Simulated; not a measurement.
# TaNiSn, PBE: a self-consistent calculation at fixed positions

Program: an electronic-structure code (development build), plane waves with its own PAW datasets. The cell is a known structure type with other elements put in, then strained and with its atoms displaced. It was generated, and needn't be a real material.

## Input

Lengths are in Å, energies in eV and positions fractional. Keys for the starting density, mixing and convergence are left out.

```yaml
crystal:
  lattice:
    - [-0.00641, 2.98562, 2.985088]
    - [2.994986, -0.009313, 2.987991]
    - [2.967757, 2.961295, 0.017916]
  atoms:
    - { symbol: Ta, position: [0.96484, 0.968165, 0.009622] }
    - { symbol: Ni, position: [0.447921, 0.497852, 0.511285] }
    - { symbol: Sn, position: [0.275503, 0.132354, 0.330096] }
kpoints:
  mp_grid: { grid: [5, 5, 5], shift: [0.5, 0.0, 0.0] }
magnetization:
  spin_polarized: false
scf:
  occupations: { method: methfessel_paxton, width: 0.0981 }
  lower_state_search: "off"
hamiltonian:
  pseudopotentials: { kind: paw }
  xc: pbe
basis:
  ecutwfc: 420
```

## Result

- Free energy: -21791.9429 eV per cell, -7263.9810 eV per atom (its zero depends on the PAW datasets)
- Energy extrapolated to zero smearing: -21791.9426 eV per cell
- Valence electrons: 45
- k-points at the start of the run: 63
- Spin: not polarised

Electrons near each atom are the smooth valence density's integral over a sphere (radii in Å: Ta 1.40, Ni 1.38, Sn 1.40). The spheres may overlap, only waves up to 11 Å⁻¹ are summed, and the values aren't ionic charges.

| Atom | Electrons |
|---|---|
| Ta 1 | 11.40 |
| Ni 2 | 17.96 |
| Sn 3 | 13.21 |

Long-wave Fourier components of the smooth valence density, as its integral over the cell times exp(-iG·r), in electrons:

| h k l | d, Å | Re | Im |
|---|---|---|---|
| 0 1 0 | 3.456 | -0.87 | -5.39 |
| 1 0 0 | 3.452 | -7.82 | -12.0 |
| 1 1 1 | 3.442 | -7.55 | 7.91 |
| 0 0 1 | 3.414 | -11.3 | -7.32 |
| 0 1 1 | 2.984 | 12.0 | -1.81 |
| 1 0 1 | 2.978 | 13.1 | 9.59 |
| 1 1 0 | 2.978 | 11.9 | 2.70 |
| 1 -1 0 | 2.120 | 17.8 | -0.91 |
| 1 2 1 | 2.115 | 17.7 | 9.25 |
| 2 1 1 | 2.111 | 17.8 | 7.79 |
| 1 0 -1 | 2.100 | 18.7 | 7.09 |
| 0 1 -1 | 2.100 | 16.3 | 7.14 |
| 1 1 2 | 2.096 | 19.3 | 0.97 |
| 0 2 1 | 1.807 | -10.5 | 3.86 |

This state isn't known to be the ground state.
